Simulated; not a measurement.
# Ru2O6Sr2, r2SCAN: a self-consistent calculation at fixed positions

Program: an electronic-structure code (development build), plane waves with its own PAW datasets. The cell is a known structure type with other elements put in, at an estimated volume. It was generated, and needn't be a real material.

## Input

Lengths are in Å, energies in eV and positions fractional. Keys for the starting density, mixing and convergence are left out.

```yaml
crystal:
  lattice:
    - [0.0, 3.90412188, 3.90412188]
    - [3.90412188, 0.0, 3.90412188]
    - [3.90412188, 3.90412188, 0.0]
  atoms:
    - { symbol: Ru, position: [0.0, 0.0, 0.0], spin: 4.0 }
    - { symbol: Ru, position: [0.5, 0.5, 0.5], spin: 4.0 }
    - { symbol: O, position: [0.75, 0.25, 0.25] }
    - { symbol: O, position: [0.25, 0.75, 0.75] }
    - { symbol: O, position: [0.25, 0.75, 0.25] }
    - { symbol: O, position: [0.75, 0.25, 0.75] }
    - { symbol: O, position: [0.25, 0.25, 0.75] }
    - { symbol: O, position: [0.75, 0.75, 0.25] }
    - { symbol: Sr, position: [0.25, 0.25, 0.25] }
    - { symbol: Sr, position: [0.75, 0.75, 0.75] }
kpoints:
  mp_grid: { grid: [4, 4, 4], shift: [0.0, 0.0, 0.0] }
magnetization:
  spin_polarized: true
scf:
  occupations: { method: fermi_dirac, width: 0.0176 }
hamiltonian:
  pseudopotentials: { kind: paw }
  xc: r2scan
basis:
  ecutwfc: 500
```

## Result

- Free energy: -22307.7927 eV per cell, -2230.7793 eV per atom (its zero depends on the PAW datasets)
- Energy extrapolated to zero smearing: -22307.7908 eV per cell
- Valence electrons: 88
- k-points at the start of the run: 8
- Spin: collinear
- Total spin moment of the cell: about 4.3 μB

Electrons near each atom are the smooth valence density's integral over a sphere (radii in Å: Ru 1.40, O 0.95, Sr 1.40). The spheres may overlap, only waves up to 11 Å⁻¹ are summed, and the values aren't ionic charges. The spin moments are the program's own, from other spheres that don't overlap.

| Atom | Electrons | Spin moment, μB |
|---|---|---|
| Ru 1 | 15.96 | 1.21 |
| Ru 2 | 15.96 | 1.21 |
| O 3 | 5.79 | 0.17 |
| O 4 | 5.79 | 0.17 |
| O 5 | 5.79 | 0.17 |
| O 6 | 5.79 | 0.17 |
| O 7 | 5.79 | 0.17 |
| O 8 | 5.79 | 0.17 |
| Sr 9 | 8.04 | 0.00 |
| Sr 10 | 8.04 | 0.00 |

Long-wave Fourier components of the smooth valence density, as its integral over the cell times exp(-iG·r), in electrons:

| h k l | d, Å | Re | Im |
|---|---|---|---|
| 0 1 1 | 3.904 | 21.0 | 0.00 |
| 1 0 1 | 3.904 | 21.0 | 0.00 |
| 1 1 0 | 3.904 | 21.0 | 0.00 |
| 0 1 -1 | 2.761 | 17.3 | 0.00 |
| 1 0 -1 | 2.761 | 17.3 | 0.00 |
| 1 1 2 | 2.761 | 17.3 | 0.00 |
| 1 2 1 | 2.761 | 17.3 | 0.00 |
| 1 -1 0 | 2.761 | 17.3 | 0.00 |
| 2 1 1 | 2.761 | 17.3 | 0.00 |
| 0 0 2 | 2.254 | -13.3 | 0.00 |
| 0 2 0 | 2.254 | -13.3 | 0.00 |
| 2 0 0 | 2.254 | -13.3 | 0.00 |
| 2 2 2 | 2.254 | -13.3 | 0.00 |
| 0 2 2 | 1.952 | 32.9 | 0.00 |

This state isn't known to be the ground state.
